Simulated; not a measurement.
# Mg9Pb9Li18, a composed functional: a self-consistent calculation at fixed positions

Program: an electronic-structure code (development build), plane waves with its own PAW datasets. The cell is a slab in vacuum. It was generated, and needn't be a real material.

## Input

Lengths are in Å, energies in eV and positions fractional. Keys for the starting density, mixing and convergence are left out.

```yaml
crystal:
  lattice:
    - [4.628845, 0.0, 0.0]
    - [2.321185, -4.017166, 0.0]
    - [0.0, 0.0, 50.23451438]
  atoms:
    - { symbol: Mg, position: [0.197741, 0.208042, 0.20724839] }
    - { symbol: Mg, position: [0.51841, 0.546914, 0.2816489] }
    - { symbol: Mg, position: [0.855152, 0.871672, 0.35854793] }
    - { symbol: Mg, position: [0.154443, 0.206445, 0.43439401] }
    - { symbol: Mg, position: [0.499064, 0.533519, 0.50869849] }
    - { symbol: Mg, position: [0.823701, 0.861472, 0.58443324] }
    - { symbol: Mg, position: [0.131434, 0.182575, 0.66017564] }
    - { symbol: Mg, position: [0.471493, 0.509085, 0.73596903] }
    - { symbol: Mg, position: [0.791049, 0.855115, 0.81289185] }
    - { symbol: Pb, position: [0.540133, 0.536617, 0.16920637] }
    - { symbol: Pb, position: [0.850716, 0.876642, 0.24536094] }
    - { symbol: Pb, position: [0.184749, 0.218993, 0.32007419] }
    - { symbol: Pb, position: [0.498167, 0.552083, 0.39638768] }
    - { symbol: Pb, position: [0.828025, 0.866458, 0.47020351] }
    - { symbol: Pb, position: [0.170059, 0.185563, 0.5460156] }
    - { symbol: Pb, position: [0.49154, 0.526879, 0.62338628] }
    - { symbol: Pb, position: [0.812654, 0.844019, 0.69920941] }
    - { symbol: Pb, position: [0.136653, 0.187941, 0.77305158] }
    - { symbol: Li, position: [0.53088, 0.540096, 0.22480088] }
    - { symbol: Li, position: [0.855743, 0.879177, 0.30096055] }
    - { symbol: Li, position: [0.165842, 0.20372, 0.37606048] }
    - { symbol: Li, position: [0.50555, 0.532237, 0.45150544] }
    - { symbol: Li, position: [0.835034, 0.853858, 0.52703113] }
    - { symbol: Li, position: [0.155036, 0.18408, 0.60436867] }
    - { symbol: Li, position: [0.471796, 0.539675, 0.67885077] }
    - { symbol: Li, position: [0.794898, 0.854694, 0.75515321] }
    - { symbol: Li, position: [0.1347, 0.179443, 0.83079363] }
    - { symbol: Li, position: [0.869294, 0.876179, 0.1881645] }
    - { symbol: Li, position: [0.199977, 0.200744, 0.26282845] }
    - { symbol: Li, position: [0.523805, 0.535529, 0.33942919] }
    - { symbol: Li, position: [0.845258, 0.851444, 0.41473222] }
    - { symbol: Li, position: [0.183588, 0.189423, 0.48982875] }
    - { symbol: Li, position: [0.500681, 0.536919, 0.56528646] }
    - { symbol: Li, position: [0.82134, 0.862645, 0.64155065] }
    - { symbol: Li, position: [0.143507, 0.177073, 0.7157761] }
    - { symbol: Li, position: [0.461743, 0.503177, 0.79368048] }
kpoints:
  mp_grid: { grid: [5, 5, 1], shift: [0.5, 0.0, 0.0] }
magnetization:
  spin_polarized: false
scf:
  occupations: { method: fermi_dirac }
  lower_state_search: "off"
hamiltonian:
  pseudopotentials: { kind: paw }
  xc: { exchange: { rpbe: 0.32, rpw86: 0.68 }, correlation: pbe }
efield:
  axis: 3
  dipole_correction: true
basis:
  ecutwfc: 420
```

## Result

- Free energy: -128809.3648 eV per cell, -3578.0379 eV per atom (its zero depends on the PAW datasets)
- Energy extrapolated to zero smearing: -128809.2032 eV per cell
- Valence electrons: 270
- k-points at the start of the run: 13
- Spin: not polarised

Electrons near each atom are the smooth valence density's integral over a sphere (radii in Å: Mg 1.40, Pb 1.40, Li 1.40). The spheres may overlap, only waves up to 11 Å⁻¹ are summed, and the values aren't ionic charges.

| Atom | Electrons |
|---|---|
| Mg 1 | 8.90 |
| Mg 2 | 8.90 |
| Mg 3 | 8.90 |
| Mg 4 | 8.91 |
| Mg 5 | 8.90 |
| Mg 6 | 8.88 |
| Mg 7 | 8.91 |
| Mg 8 | 8.89 |
| Mg 9 | 8.88 |
| Pb 10 | 12.01 |
| Pb 11 | 12.19 |
| Pb 12 | 12.18 |
| Pb 13 | 12.20 |
| Pb 14 | 12.21 |
| Pb 15 | 12.19 |
| Pb 16 | 12.20 |
| Pb 17 | 12.20 |
| Pb 18 | 12.18 |
| Li 19 | 2.88 |
| Li 20 | 2.86 |
| Li 21 | 2.85 |
| Li 22 | 2.89 |
| Li 23 | 2.86 |
| Li 24 | 2.84 |
| Li 25 | 2.87 |
| Li 26 | 2.86 |
| Li 27 | 2.51 |
| Li 28 | 2.79 |
| Li 29 | 2.88 |
| Li 30 | 2.85 |
| Li 31 | 2.88 |
| Li 32 | 2.87 |
| Li 33 | 2.84 |
| Li 34 | 2.86 |
| Li 35 | 2.88 |
| Li 36 | 2.76 |

Long-wave Fourier components of the smooth valence density, as the integral over the cell of the density times exp(-iG·r), in electrons:

| h k l | d, Å | Re | Im |
|---|---|---|---|
| 0 0 1 | 50.234 | -106 | -5.83 |
| 0 0 2 | 25.117 | -56.5 | -5.50 |
| 0 0 3 | 16.745 | -5.53 | -1.44 |
| 0 0 4 | 12.559 | 23.8 | 6.35 |
| 0 0 5 | 10.047 | 21.6 | 4.82 |
| 0 0 6 | 8.372 | 4.47 | 1.79 |
| 0 0 7 | 7.176 | -9.66 | -4.26 |
| 0 0 8 | 6.279 | -12.1 | -6.40 |
| 0 0 9 | 5.582 | -4.73 | -1.45 |
| 0 0 10 | 5.024 | 2.66 | 2.54 |
| 0 0 11 | 4.567 | 10.3 | 7.74 |
| 0 0 12 | 4.186 | 1.48 | 4.01 |
| 0 1 0 | 4.017 | 0.29 | 1.96 |
| 1 1 0 | 4.014 | -1.08 | -4.21 |

This state isn't known to be the ground state.
